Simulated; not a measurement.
# SeNa2, r2SCAN: a self-consistent calculation at fixed positions

Program: an electronic-structure code (development build), plane waves with its own PAW datasets. The cell is a known structure type with other elements put in, at an estimated volume. It was generated, and needn't be a real material.

## Input

Lengths are in Å, energies in eV and positions fractional. Keys for the starting density, mixing and convergence are left out.

```yaml
crystal:
  lattice:
    - [0.0, 3.493911, 3.493911]
    - [3.493911, 0.0, 3.493911]
    - [3.493911, 3.493911, 0.0]
  atoms:
    - { symbol: Se, position: [0.0, 0.0, 0.0] }
    - { symbol: Na, position: [0.25, 0.25, 0.25] }
    - { symbol: Na, position: [0.75, 0.75, 0.75] }
kpoints:
  mp_grid: { grid: [5, 5, 5], shift: [0.0, 0.0, 0.0] }
magnetization:
  spin_polarized: false
scf:
  occupations: { method: fermi_dirac }
  lower_state_search: "off"
hamiltonian:
  pseudopotentials: { kind: paw }
  xc: r2scan
basis:
  ecutwfc: 500
```

## Result

- Free energy: -8459.1049 eV per cell, -2819.7016 eV per atom (its zero depends on the PAW datasets)
- Energy extrapolated to zero smearing: -8459.1049 eV per cell
- Valence electrons: 34
- k-points at the start of the run: 10
- Spin: not polarised

Electrons near each atom are the smooth valence density's integral over a sphere (radii in Å: Se 1.40, Na 1.40). The spheres may overlap, only waves up to 11 Å⁻¹ are summed, and the values aren't ionic charges.

| Atom | Electrons |
|---|---|
| Se 1 | 15.03 |
| Na 2 | 8.21 |
| Na 3 | 8.21 |

Long-wave Fourier components of the smooth valence density, as its integral over the cell times exp(-iG·r), in electrons:

| h k l | d, Å | Re | Im |
|---|---|---|---|
| 0 0 1 | 4.034 | 13.0 | 0.00 |
| 0 1 0 | 4.034 | 13.0 | 0.00 |
| 1 0 0 | 4.034 | 13.0 | 0.00 |
| 1 1 1 | 4.034 | 13.0 | 0.00 |
| 0 1 1 | 3.494 | -2.04 | 0.00 |
| 1 0 1 | 3.494 | -2.04 | 0.00 |
| 1 1 0 | 3.494 | -2.04 | 0.00 |
| 1 2 1 | 2.471 | 21.6 | 0.00 |
| 2 1 1 | 2.471 | 21.6 | 0.00 |
| 0 1 -1 | 2.471 | 21.6 | 0.00 |
| 1 0 -1 | 2.471 | 21.6 | 0.00 |
| 1 1 2 | 2.471 | 21.6 | 0.00 |
| 1 -1 0 | 2.471 | 21.6 | 0.00 |
| 0 1 2 | 2.107 | 8.07 | 0.00 |

This state isn't known to be the ground state.
